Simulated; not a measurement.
# LiBC4N4Ru, a composed functional: a self-consistent calculation at fixed positions

Program: an electronic-structure code (development build), plane waves with its own PAW datasets. The cell is a crystal's, with a point defect. It was generated, and needn't be a real material.

## Input

Lengths are in Å, energies in eV and positions fractional. Keys for the starting density, mixing and convergence are left out.

```yaml
crystal:
  lattice:
    - [5.66018, -0.000168, -0.000147]
    - [-0.000168, 5.652337, -0.002147]
    - [-0.000147, -0.002147, 5.655832]
  atoms:
    - { symbol: Li, position: [0.493237, 0.499878, 0.513685] }
    - { symbol: B, position: [0.015504, 0.98816, 0.989564] }
    - { symbol: C, position: [0.832532, 0.164811, 0.166456] }
    - { symbol: C, position: [0.166736, 0.184487, 0.839198] }
    - { symbol: C, position: [0.160814, 0.840867, 0.186712] }
    - { symbol: C, position: [0.841158, 0.837912, 0.834961] }
    - { symbol: "N", position: [0.708396, 0.278589, 0.277203] }
    - { symbol: "N", position: [0.295029, 0.282467, 0.695736] }
    - { symbol: "N", position: [0.283275, 0.705533, 0.286537] }
    - { symbol: "N", position: [0.705456, 0.714862, 0.713688] }
    - { symbol: Ru, position: [0.916025, 0.502667, 0.109514] }
kpoints:
  mp_grid: { grid: [3, 3, 3], shift: [0.5, 0.5, 0.5] }
magnetization:
  spin_polarized: false
scf:
  occupations: { method: fermi_dirac }
  lower_state_search: "off"
hamiltonian:
  pseudopotentials: { kind: paw }
  xc: { exchange: { rpbe: 0.56, b88: 0.44 }, correlation: vwn5 }
basis:
  ecutwfc: 420
```

## Result

- Free energy: -8901.2261 eV per cell, -809.2024 eV per atom (its zero depends on the PAW datasets)
- Energy extrapolated to zero smearing: -8901.0925 eV per cell
- Valence electrons: 58
- k-points at the start of the run: 14
- Spin: not polarised

Electrons near each atom are the smooth valence density's integral over a sphere (radii in Å: Li 1.40, B 1.15, C 1.06, N 1.02, Ru 1.40). The spheres may overlap, only waves up to 11 Å⁻¹ are summed, and the values aren't ionic charges.

| Atom | Electrons |
|---|---|
| Li 1 | 3.14 |
| B 2 | 3.62 |
| C 3 | 4.95 |
| C 4 | 4.50 |
| C 5 | 4.73 |
| C 6 | 4.52 |
| N 7 | 5.53 |
| N 8 | 5.16 |
| N 9 | 5.26 |
| N 10 | 5.10 |
| Ru 11 | 15.16 |

Long-wave Fourier components of the smooth valence density, as its integral over the cell times exp(-iG·r), in electrons:

| h k l | d, Å | Re | Im |
|---|---|---|---|
| 1 0 0 | 5.660 | 13.9 | 6.49 |
| 0 0 1 | 5.656 | 12.5 | -8.78 |
| 0 1 0 | 5.652 | -11.1 | -0.12 |
| 1 0 -1 | 4.001 | 12.2 | 12.4 |
| 1 0 1 | 4.001 | 19.4 | -1.54 |
| 1 -1 0 | 4.000 | -2.22 | -6.05 |
| 0 1 -1 | 4.000 | -1.69 | -7.16 |
| 1 1 0 | 3.999 | -2.64 | -4.91 |
| 0 1 1 | 3.997 | -1.53 | 7.20 |
| 1 -1 1 | 3.266 | -10.1 | 21.1 |
| 1 1 -1 | 3.266 | -3.37 | 9.24 |
| 1 -1 -1 | 3.265 | -2.88 | -29.3 |
| 1 1 1 | 3.265 | -8.98 | -17.9 |
| 2 0 0 | 2.830 | -7.37 | 7.73 |

This state isn't known to be the ground state.
